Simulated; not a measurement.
# Ge4Co4Sm2, PBE +U: a self-consistent calculation at fixed positions

Program: an electronic-structure code (development build), plane waves with its own PAW datasets. The cell is a known structure type with other elements put in, at an estimated volume. It was generated, and needn't be a real material.

## Input

Lengths are in Å, energies in eV and positions fractional. Keys for the starting density, mixing and convergence are left out.

```yaml
crystal:
  lattice:
    - [0.0, 4.10896154, 0.0]
    - [4.10896154, 0.0, 0.0]
    - [4.10896055, 4.10896055, -9.6510549]
  atoms:
    - { symbol: Ge, position: [0.3664, 0.3664, 0.1336] }
    - { symbol: Ge, position: [0.3664, 0.3664, 0.6336] }
    - { symbol: Ge, position: [0.6336, 0.6336, 0.3664] }
    - { symbol: Ge, position: [0.6336, 0.6336, 0.8664] }
    - { symbol: Co, position: [0.75, 0.25, 0.25], spin: 3.0 }
    - { symbol: Co, position: [0.75, 0.25, 0.75], spin: 3.0 }
    - { symbol: Co, position: [0.25, 0.75, 0.25], spin: 3.0 }
    - { symbol: Co, position: [0.25, 0.75, 0.75], spin: 3.0 }
    - { symbol: Sm, position: [0.0, 0.0, 0.0], spin: 5.0 }
    - { symbol: Sm, position: [0.0, 0.0, 0.5], spin: 5.0 }
kpoints:
  mp_grid: { grid: [5, 5, 2], shift: [0.5, 0.5, 0.0] }
magnetization:
  spin_polarized: true
scf:
  occupations: { method: fermi_dirac, width: 0.0372 }
hamiltonian:
  pseudopotentials: { kind: paw }
  xc: pbe
  hubbard:
    projectors: all-electron-ortho-atomic
    sites:
      - { species: Co, l: d, u_eff: 6.71 }
      - { species: Sm, l: f, u_eff: 7.49 }
basis:
  ecutwfc: 420
```

## Result

- Free energy: -54162.8927 eV per cell, -5416.2893 eV per atom (its zero depends on the PAW datasets)
- Energy extrapolated to zero smearing: -54162.8865 eV per cell
- Valence electrons: 156
- k-points at the start of the run: 26 (the crystal's symmetry wasn't imposed)
- Spin: collinear
- Total spin moment of the cell: about 12.1 μB

Electrons near each atom are the smooth valence density's integral over a sphere (radii in Å: Ge 1.40, Co 1.39, Sm 1.40). The spheres may overlap, only waves up to 11 Å⁻¹ are summed, and the values aren't ionic charges. The spin moments are the program's own, from other spheres that don't overlap.

| Atom | Electrons | Spin moment, μB |
|---|---|---|
| Ge 1 | 13.38 | -0.01 |
| Ge 2 | 13.38 | -0.01 |
| Ge 3 | 13.38 | -0.01 |
| Ge 4 | 13.38 | -0.01 |
| Co 5 | 16.80 | 1.83 |
| Co 6 | 16.80 | -1.83 |
| Co 7 | 16.80 | -1.83 |
| Co 8 | 16.80 | 1.83 |
| Sm 9 | 14.10 | 5.86 |
| Sm 10 | 14.10 | 5.86 |

Long-wave Fourier components of the smooth valence density, as its integral over the cell times exp(-iG·r), in electrons:

| h k l | d, Å | Re | Im |
|---|---|---|---|
| 0 0 2 | 4.825 | -40.3 | 0.00 |
| 0 1 0 | 3.781 | -7.68 | 0.00 |
| 1 0 0 | 3.781 | -7.68 | 0.00 |
| 0 1 2 | 3.781 | -7.69 | 0.00 |
| 1 0 2 | 3.781 | -7.69 | 0.00 |
| 1 -1 0 | 2.905 | 5.62 | 0.00 |
| 1 1 2 | 2.905 | 5.62 | 0.00 |
| 0 1 -2 | 2.533 | 43.0 | 0.00 |
| 1 0 -2 | 2.533 | 43.0 | 0.00 |
| 0 1 4 | 2.533 | 43.0 | 0.00 |
| 1 0 4 | 2.533 | 43.0 | 0.00 |
| 1 1 0 | 2.489 | 56.0 | 0.00 |
| 1 -1 2 | 2.489 | 56.0 | 0.00 |
| 1 -1 -2 | 2.489 | 56.0 | 0.00 |

This state isn't known to be the ground state. An open f shell has many self-consistent states, and a run often ends in a higher one.
